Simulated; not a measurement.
# Ta4O11NK4, r2SCAN: a self-consistent calculation at fixed positions

Program: an electronic-structure code (development build), plane waves with its own PAW datasets. The cell is a crystal's, with a point defect. It was generated, and needn't be a real material.

## Input

Lengths are in Å, energies in eV and positions fractional. Keys for the starting density, mixing and convergence are left out.

```yaml
crystal:
  lattice:
    - [4.01645566, 4.01645566, 0.0]
    - [-4.01645566, 4.01645566, 0.0]
    - [0.0, 0.0, 8.03291133]
  atoms:
    - { symbol: Ta, position: [0.0, 0.0, 0.0] }
    - { symbol: Ta, position: [0.0, 0.0, 0.5] }
    - { symbol: Ta, position: [0.5, 0.5, 0.0] }
    - { symbol: Ta, position: [0.5, 0.5, 0.5] }
    - { symbol: O, position: [0.25, 0.75, 0.0] }
    - { symbol: O, position: [0.25, 0.75, 0.5] }
    - { symbol: O, position: [0.75, 0.25, 0.0] }
    - { symbol: O, position: [0.75, 0.25, 0.5] }
    - { symbol: O, position: [0.25, 0.25, 0.0] }
    - { symbol: O, position: [0.25, 0.25, 0.5] }
    - { symbol: O, position: [0.75, 0.75, 0.0] }
    - { symbol: O, position: [0.75, 0.75, 0.5] }
    - { symbol: O, position: [0.0, 0.0, 0.25] }
    - { symbol: O, position: [0.0, 0.0, 0.75] }
    - { symbol: O, position: [0.5, 0.5, 0.25] }
    - { symbol: "N", position: [0.5, 0.5, 0.75], spin: 1.0 }
    - { symbol: K, position: [0.5, 0.0, 0.25] }
    - { symbol: K, position: [0.5, 0.0, 0.75] }
    - { symbol: K, position: [0.0, 0.5, 0.25] }
    - { symbol: K, position: [0.0, 0.5, 0.75] }
kpoints:
  mp_grid: { grid: [3, 3, 3], shift: [0.5, 0.5, 0.0] }
magnetization:
  spin_polarized: true
scf:
  occupations: { method: gaussian, width: 0.0655 }
hamiltonian:
  pseudopotentials: { kind: paw }
  xc: r2scan
basis:
  ecutwfc: 500
```

## Result

- Free energy: -52610.9694 eV per cell, -2630.5485 eV per atom (its zero depends on the PAW datasets)
- Energy extrapolated to zero smearing: -52610.9694 eV per cell
- Valence electrons: 159
- k-points at the start of the run: 14 (the crystal's symmetry wasn't imposed)
- Spin: collinear
- Total spin moment of the cell: about 1.0 μB

Electrons near each atom are the smooth valence density's integral over a sphere (radii in Å: Ta 1.40, O 0.95, N 1.02, K 1.40). The spheres may overlap, only waves up to 11 Å⁻¹ are summed, and the values aren't ionic charges. The spin moments are the program's own, from other spheres that don't overlap.

| Atom | Electrons | Spin moment, μB |
|---|---|---|
| Ta 1 | 11.65 | 0.00 |
| Ta 2 | 11.65 | 0.00 |
| Ta 3 | 11.72 | -0.01 |
| Ta 4 | 11.72 | -0.01 |
| O 5 | 5.79 | 0.03 |
| O 6 | 5.79 | 0.03 |
| O 7 | 5.79 | 0.03 |
| O 8 | 5.79 | 0.03 |
| O 9 | 5.79 | 0.03 |
| O 10 | 5.79 | 0.03 |
| O 11 | 5.79 | 0.03 |
| O 12 | 5.79 | 0.03 |
| O 13 | 5.80 | 0.02 |
| O 14 | 5.80 | 0.02 |
| O 15 | 5.81 | -0.01 |
| N 16 | 4.89 | 0.57 |
| K 17 | 7.93 | 0.00 |
| K 18 | 7.94 | 0.00 |
| K 19 | 7.93 | 0.00 |
| K 20 | 7.93 | 0.01 |

Long-wave Fourier components of the smooth valence density, as its integral over the cell times exp(-iG·r), in electrons:

| h k l | d, Å | Re | Im |
|---|---|---|---|
| 0 0 1 | 8.033 | 0.00 | -1.04 |
| 0 1 0 | 5.680 | 1.03 | 0.00 |
| 1 0 0 | 5.680 | 0.95 | 0.00 |
| 0 1 1 | 4.638 | 0.00 | 1.12 |
| 0 1 -1 | 4.638 | 0.00 | -1.12 |
| 1 0 1 | 4.638 | 0.00 | 1.02 |
| 1 0 -1 | 4.638 | 0.00 | -1.02 |
| 0 0 2 | 4.016 | 30.0 | 0.00 |
| 1 1 0 | 4.016 | 27.9 | 0.00 |
| 1 -1 0 | 4.016 | 27.9 | 0.00 |
| 1 1 1 | 3.592 | 0.00 | -1.07 |
| 1 1 -1 | 3.592 | 0.00 | 1.07 |
| 1 -1 1 | 3.592 | 0.00 | -1.08 |
| 1 -1 -1 | 3.592 | 0.00 | 1.08 |

This state isn't known to be the ground state.
